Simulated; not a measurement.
# Li4Mn2Si2O8, a composed functional: a self-consistent calculation at fixed positions

Program: an electronic-structure code (development build), plane waves with its own PAW datasets. The cell is a slab in vacuum. It was generated, and needn't be a real material.

## Input

Lengths are in Å, energies in eV and positions fractional. Keys for the starting density, mixing and convergence are left out.

```yaml
crystal:
  lattice:
    - [5.5323, 0.0, 0.0]
    - [0.005163, 5.098653, 0.0]
    - [0.0, 0.0, 22.24048315]
  atoms:
    - { symbol: Li, position: [0.830368, 0.990711, 0.54346099] }
    - { symbol: Li, position: [0.1706, 0.503958, 0.54302783] }
    - { symbol: Li, position: [0.835536, 0.991356, 0.39467926] }
    - { symbol: Li, position: [0.175461, 0.494176, 0.39713723] }
    - { symbol: Mn, position: [0.33253, 0.988973, 0.47010433] }
    - { symbol: Mn, position: [0.666612, 0.494082, 0.61781406] }
    - { symbol: Si, position: [0.318552, 0.985481, 0.61265611] }
    - { symbol: Si, position: [0.674661, 0.48159, 0.4689691] }
    - { symbol: O, position: [0.689934, 0.153146, 0.47039286] }
    - { symbol: O, position: [0.321741, 0.653021, 0.61461696] }
    - { symbol: O, position: [0.381319, 0.582904, 0.47121267] }
    - { symbol: O, position: [0.616182, 0.079872, 0.6140508] }
    - { symbol: O, position: [0.181623, 0.095377, 0.55321072] }
    - { symbol: O, position: [0.810131, 0.607158, 0.530746] }
    - { symbol: O, position: [0.172388, 0.100355, 0.38218594] }
    - { symbol: O, position: [0.833203, 0.593458, 0.40609913] }
kpoints:
  mp_grid: { grid: [3, 4, 1], shift: [0.0, 0.0, 0.0] }
magnetization:
  spin_polarized: false
scf:
  occupations: { method: cold, width: 0.0758 }
  lower_state_search: "off"
hamiltonian:
  pseudopotentials: { kind: paw }
  xc:
    exchange: { pbe: { weight: 1.0, kappa: 0.794, mu: 0.2715 } }
    correlation: lyp
efield:
  axis: 3
  dipole_correction: true
  amplitude: -0.218
basis:
  ecutwfc: 420
```

## Result

- Free energy: -14527.2561 eV per cell, -907.9535 eV per atom (its zero depends on the PAW datasets)
- Energy extrapolated to zero smearing: -14527.2622 eV per cell
- Valence electrons: 98
- k-points at the start of the run: 7
- Spin: not polarised

Electrons near each atom are the smooth valence density's integral over a sphere (radii in Å: Li 1.40, Mn 1.40, Si 1.40, O 0.95). The spheres may overlap, only waves up to 11 Å⁻¹ are summed, and the values aren't ionic charges.

| Atom | Electrons |
|---|---|
| Li 1 | 3.43 |
| Li 2 | 3.30 |
| Li 3 | 3.05 |
| Li 4 | 3.05 |
| Mn 5 | 14.11 |
| Mn 6 | 14.03 |
| Si 7 | 5.49 |
| Si 8 | 6.05 |
| O 9 | 5.77 |
| O 10 | 5.72 |
| O 11 | 5.76 |
| O 12 | 5.69 |
| O 13 | 5.80 |
| O 14 | 5.76 |
| O 15 | 5.42 |
| O 16 | 5.68 |

Long-wave Fourier components of the smooth valence density, as its integral over the cell times exp(-iG·r), in electrons:

| h k l | d, Å | Re | Im |
|---|---|---|---|
| 0 0 1 | 22.241 | -84.3 | 8.45 |
| 0 0 2 | 11.120 | 50.3 | -10.7 |
| 0 0 3 | 7.413 | -12.6 | 4.81 |
| 0 0 4 | 5.560 | -12.7 | 5.93 |
| 1 0 0 | 5.532 | -13.4 | -0.03 |
| 1 0 1 | 5.369 | 4.78 | -8.56 |
| 1 0 -1 | 5.369 | 18.0 | 11.1 |
| 0 1 0 | 5.099 | 0.11 | 0.85 |
| 0 1 1 | 4.970 | -3.16 | -8.30 |
| 0 1 -1 | 4.970 | -0.25 | 6.51 |
| 1 0 2 | 4.953 | 3.06 | 8.50 |
| 1 0 -2 | 4.953 | -16.2 | -17.2 |
| 0 1 2 | 4.635 | 7.46 | 11.8 |
| 0 1 -2 | 4.635 | 3.82 | -9.95 |

This state isn't known to be the ground state.
